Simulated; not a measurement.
# Ag3Gd4, r2SCAN: a self-consistent calculation at fixed positions

Program: an electronic-structure code (development build), plane waves with its own PAW datasets. The cell is a crystal's, with a point defect. It was generated, and needn't be a real material.

## Input

Lengths are in Å, energies in eV and positions fractional. Keys for the starting density, mixing and convergence are left out.

```yaml
crystal:
  lattice:
    - [3.510216, 3.553634, -3.90206]
    - [-3.75257, 3.705001, 3.811072]
    - [3.653446, -0.166671, 3.87862]
  atoms:
    - { symbol: Ag, position: [0.502639, 0.500977, 0.003726] }
    - { symbol: Ag, position: [0.74716, 0.243667, 0.497918] }
    - { symbol: Ag, position: [0.245164, 0.752239, 0.499125] }
    - { symbol: Gd, position: [0.239078, 0.252429, 0.498509] }
    - { symbol: Gd, position: [0.742932, 0.749326, 0.494148] }
    - { symbol: Gd, position: [0.504106, 0.991104, 0.00206] }
    - { symbol: Gd, position: [0.995604, 0.505228, 0.002989] }
kpoints:
  mp_grid: { grid: [3, 3, 4], shift: [0.0, 0.0, 0.5] }
magnetization:
  spin_polarized: false
scf:
  occupations: { method: fermi_dirac, width: 0.0105 }
  lower_state_search: standard
hamiltonian:
  pseudopotentials: { kind: paw }
  xc: r2scan
basis:
  ecutwfc: 500
```

## Result

- Free energy: -60166.1881 eV per cell, -8595.1697 eV per atom (its zero depends on the PAW datasets)
- Energy extrapolated to zero smearing: -60166.1867 eV per cell
- Valence electrons: 129
- k-points at the start of the run: 18
- Spin: not polarised

Electrons near each atom are the smooth valence density's integral over a sphere (radii in Å: Ag 1.40, Gd 1.40). The spheres may overlap, only waves up to 11 Å⁻¹ are summed, and the values aren't ionic charges.

| Atom | Electrons |
|---|---|
| Ag 1 | 18.13 |
| Ag 2 | 18.12 |
| Ag 3 | 18.12 |
| Gd 4 | 15.80 |
| Gd 5 | 15.82 |
| Gd 6 | 15.81 |
| Gd 7 | 15.82 |

Long-wave Fourier components of the smooth valence density, as its integral over the cell times exp(-iG·r), in electrons:

| h k l | d, Å | Re | Im |
|---|---|---|---|
| 0 1 0 | 6.067 | -16.5 | 1.49 |
| 1 0 0 | 5.889 | -16.4 | 1.13 |
| 0 0 1 | 5.310 | -16.5 | -1.85 |
| 1 -1 0 | 5.286 | -16.5 | 1.59 |
| 1 0 -1 | 4.126 | -16.1 | 0.64 |
| 0 1 -1 | 4.035 | -15.8 | 0.81 |
| 0 1 1 | 3.958 | -15.2 | 1.65 |
| 1 -1 -1 | 3.867 | -6.01 | -0.87 |
| 1 0 1 | 3.783 | -14.6 | 1.19 |
| 1 -1 1 | 3.636 | -5.37 | -1.32 |
| 1 1 0 | 3.623 | -5.47 | -0.81 |
| 1 -2 0 | 3.209 | -15.5 | 2.57 |
| 2 -1 0 | 3.130 | -13.3 | -1.73 |
| 1 1 -1 | 3.087 | -12.9 | -0.72 |

This state isn't known to be the ground state.
